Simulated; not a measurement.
# C2RbCsPt, PBE: a self-consistent calculation at fixed positions

Program: an electronic-structure code (development build), plane waves with its own PAW datasets. The cell is a crystal's, with a point defect. It was generated, and needn't be a real material.

## Input

Lengths are in Å, energies in eV and positions fractional. Keys for the starting density, mixing and convergence are left out.

```yaml
crystal:
  lattice:
    - [5.406202, -0.004969, -0.03339]
    - [-2.707405, 4.698561, 0.021332]
    - [-0.031014, 0.004973, 5.04681]
  atoms:
    - { symbol: C, position: [0.998341, 0.021321, 0.380851] }
    - { symbol: C, position: [0.009486, 0.012368, 0.621851] }
    - { symbol: Rb, position: [0.330982, 0.655182, 0.268765] }
    - { symbol: Cs, position: [0.682752, 0.335184, 0.728305] }
    - { symbol: Pt, position: [0.985415, 0.992185, 0.022113] }
kpoints:
  mp_grid: { grid: [4, 4, 4], shift: [0.0, 0.5, 0.0] }
magnetization:
  spin_polarized: false
scf:
  occupations: { method: fermi_dirac }
  lower_state_search: "off"
hamiltonian:
  pseudopotentials: { kind: paw }
  xc: pbe
basis:
  ecutwfc: 420
```

## Result

- Free energy: -21962.7352 eV per cell, -4392.5470 eV per atom (its zero depends on the PAW datasets)
- Energy extrapolated to zero smearing: -21962.7347 eV per cell
- Valence electrons: 44
- k-points at the start of the run: 32
- Spin: not polarised

Electrons near each atom are the smooth valence density's integral over a sphere (radii in Å: C 1.06, Rb 1.40, Cs 1.40, Pt 1.40). The spheres may overlap, only waves up to 11 Å⁻¹ are summed, and the values aren't ionic charges.

| Atom | Electrons |
|---|---|
| C 1 | 4.67 |
| C 2 | 4.44 |
| Rb 3 | 7.48 |
| Cs 4 | 6.72 |
| Pt 5 | 17.48 |

Long-wave Fourier components of the smooth valence density, as its integral over the cell times exp(-iG·r), in electrons:

| h k l | d, Å | Re | Im |
|---|---|---|---|
| 0 0 1 | 5.046 | 8.41 | -2.71 |
| 0 1 0 | 4.696 | 14.9 | 0.45 |
| 1 -1 0 | 4.689 | 15.2 | 2.21 |
| 1 0 0 | 4.682 | 15.8 | 0.76 |
| 1 -1 -1 | 3.455 | 0.92 | 1.76 |
| 1 0 -1 | 3.449 | 16.1 | 2.10 |
| 0 1 1 | 3.441 | 16.1 | 0.12 |
| 0 1 -1 | 3.434 | 1.44 | 1.85 |
| 1 0 1 | 3.416 | 1.17 | 0.38 |
| 1 -1 1 | 3.415 | 16.4 | -1.50 |
| 1 -2 0 | 2.711 | 19.7 | 0.06 |
| 1 1 0 | 2.707 | 19.6 | 0.88 |
| 2 -1 0 | 2.703 | 19.5 | 0.95 |
| 0 0 2 | 2.523 | 4.07 | -2.32 |

This state isn't known to be the ground state.
